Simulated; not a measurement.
# Ag2Be4, r2SCAN: a self-consistent calculation at fixed positions

Program: an electronic-structure code (development build), plane waves with its own PAW datasets. The cell is a known structure type with other elements put in, at an estimated volume, with no exact symmetry. It was generated, and needn't be a real material.

## Input

Lengths are in Å, energies in eV and positions fractional. Keys for the starting density, mixing and convergence are left out.

```yaml
crystal:
  lattice:
    - [-0.01208745, 3.25996778, 3.29365976]
    - [3.18860423, 0.0052462, 3.27632611]
    - [3.15367277, 3.20770268, 0.04017665]
  atoms:
    - { symbol: Ag, position: [0.982161, 0.034712, 0.974055] }
    - { symbol: Ag, position: [0.252897, 0.285922, 0.189444] }
    - { symbol: Be, position: [0.625901, 0.617627, 0.637186] }
    - { symbol: Be, position: [0.108166, 0.651338, 0.60802] }
    - { symbol: Be, position: [0.637759, 0.610162, 0.119658] }
    - { symbol: Be, position: [0.641155, 0.124421, 0.605004] }
kpoints:
  mp_grid: { grid: [5, 5, 5], shift: [0.5, 0.5, 0.0] }
magnetization:
  spin_polarized: false
scf:
  occupations: { method: fermi_dirac }
  lower_state_search: "off"
hamiltonian:
  pseudopotentials: { kind: paw }
  xc: r2scan
basis:
  ecutwfc: 500
```

## Result

- Free energy: -15580.8055 eV per cell, -2596.8009 eV per atom (its zero depends on the PAW datasets)
- Energy extrapolated to zero smearing: -15580.7871 eV per cell
- Valence electrons: 46
- k-points at the start of the run: 63
- Spin: not polarised

Electrons near each atom are the smooth valence density's integral over a sphere (radii in Å: Ag 1.40, Be 1.31). The spheres may overlap, only waves up to 11 Å⁻¹ are summed, and the values aren't ionic charges.

| Atom | Electrons |
|---|---|
| Ag 1 | 18.32 |
| Ag 2 | 18.31 |
| Be 3 | 2.07 |
| Be 4 | 2.04 |
| Be 5 | 2.08 |
| Be 6 | 2.06 |

Long-wave Fourier components of the smooth valence density, as its integral over the cell times exp(-iG·r), in electrons:

| h k l | d, Å | Re | Im |
|---|---|---|---|
| 1 0 0 | 3.754 | 13.0 | -11.3 |
| 1 1 1 | 3.734 | 11.2 | 13.7 |
| 0 1 0 | 3.728 | 9.55 | -15.9 |
| 0 0 1 | 3.674 | 18.1 | -9.75 |
| 1 1 0 | 3.264 | 0.48 | 1.81 |
| 1 0 1 | 3.231 | 0.18 | -1.12 |
| 0 1 1 | 3.177 | -0.13 | -2.76 |
| 2 1 1 | 2.317 | 19.8 | 2.81 |
| 1 2 1 | 2.285 | 19.5 | -2.45 |
| 1 -1 0 | 2.282 | 19.0 | 5.12 |
| 0 1 -1 | 2.276 | 17.2 | -9.23 |
| 1 0 -1 | 2.268 | 18.8 | -4.31 |
| 1 1 2 | 2.249 | 17.9 | 6.94 |
| 2 2 1 | 1.973 | 7.24 | -8.50 |

This state isn't known to be the ground state.
